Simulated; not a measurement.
# La2O2I, a composed functional: a self-consistent calculation at fixed positions

Program: an electronic-structure code (development build), plane waves with its own PAW datasets. The cell is a crystal's, with a point defect. It was generated, and needn't be a real material.

## Input

Lengths are in Å, energies in eV and positions fractional. Keys for the starting density, mixing and convergence are left out.

```yaml
crystal:
  lattice:
    - [4.290264, 0.003629, 0.002996]
    - [0.003629, 4.287107, 0.008524]
    - [0.006599, 0.018771, 9.450404]
  atoms:
    - { symbol: La, position: [0.994719, 0.511589, 0.142404] }
    - { symbol: La, position: [0.510207, 0.975441, 0.876273] }
    - { symbol: O, position: [0.0098, 0.968805, 0.994457] }
    - { symbol: O, position: [0.501168, 0.478277, 0.999136] }
    - { symbol: I, position: [0.51943, 0.009363, 0.320528] }
kpoints:
  mp_grid: { grid: [4, 4, 2], shift: [0.5, 0.0, 0.5] }
magnetization:
  spin_polarized: false
scf:
  occupations: { method: fermi_dirac, width: 0.0784 }
  lower_state_search: "off"
hamiltonian:
  pseudopotentials: { kind: paw }
  xc: { exchange: r2scan, correlation: pbe }
basis:
  ecutwfc: 500
```

## Result

- Free energy: -21201.9068 eV per cell, -4240.3814 eV per atom (its zero depends on the PAW datasets)
- Energy extrapolated to zero smearing: -21201.8743 eV per cell
- Valence electrons: 51
- k-points at the start of the run: 16
- Spin: not polarised

Electrons near each atom are the smooth valence density's integral over a sphere (radii in Å: La 1.40, O 0.95, I 1.40). The spheres may overlap, only waves up to 11 Å⁻¹ are summed, and the values aren't ionic charges.

| Atom | Electrons |
|---|---|
| La 1 | 8.09 |
| La 2 | 8.13 |
| O 3 | 5.69 |
| O 4 | 5.68 |
| I 5 | 15.15 |

Long-wave Fourier components of the smooth valence density, as its integral over the cell times exp(-iG·r), in electrons:

| h k l | d, Å | Re | Im |
|---|---|---|---|
| 0 0 1 | 9.450 | 17.8 | -14.9 |
| 0 0 2 | 4.725 | 1.28 | 10.9 |
| 1 0 0 | 4.290 | -12.8 | 1.90 |
| 0 1 0 | 4.287 | 12.7 | 0.97 |
| 0 1 1 | 3.910 | -5.77 | -1.20 |
| 1 0 1 | 3.909 | 5.94 | 2.35 |
| 1 0 -1 | 3.905 | 3.39 | -3.43 |
| 0 1 -1 | 3.898 | -3.83 | 4.24 |
| 0 1 2 | 3.181 | -5.69 | 17.8 |
| 1 0 2 | 3.179 | 4.49 | -17.7 |
| 1 0 -2 | 3.174 | 6.74 | 15.5 |
| 0 1 -2 | 3.169 | -5.76 | -16.5 |
| 0 0 3 | 3.150 | 12.8 | 4.50 |
| 1 1 0 | 3.035 | -8.94 | 2.85 |

This state isn't known to be the ground state.
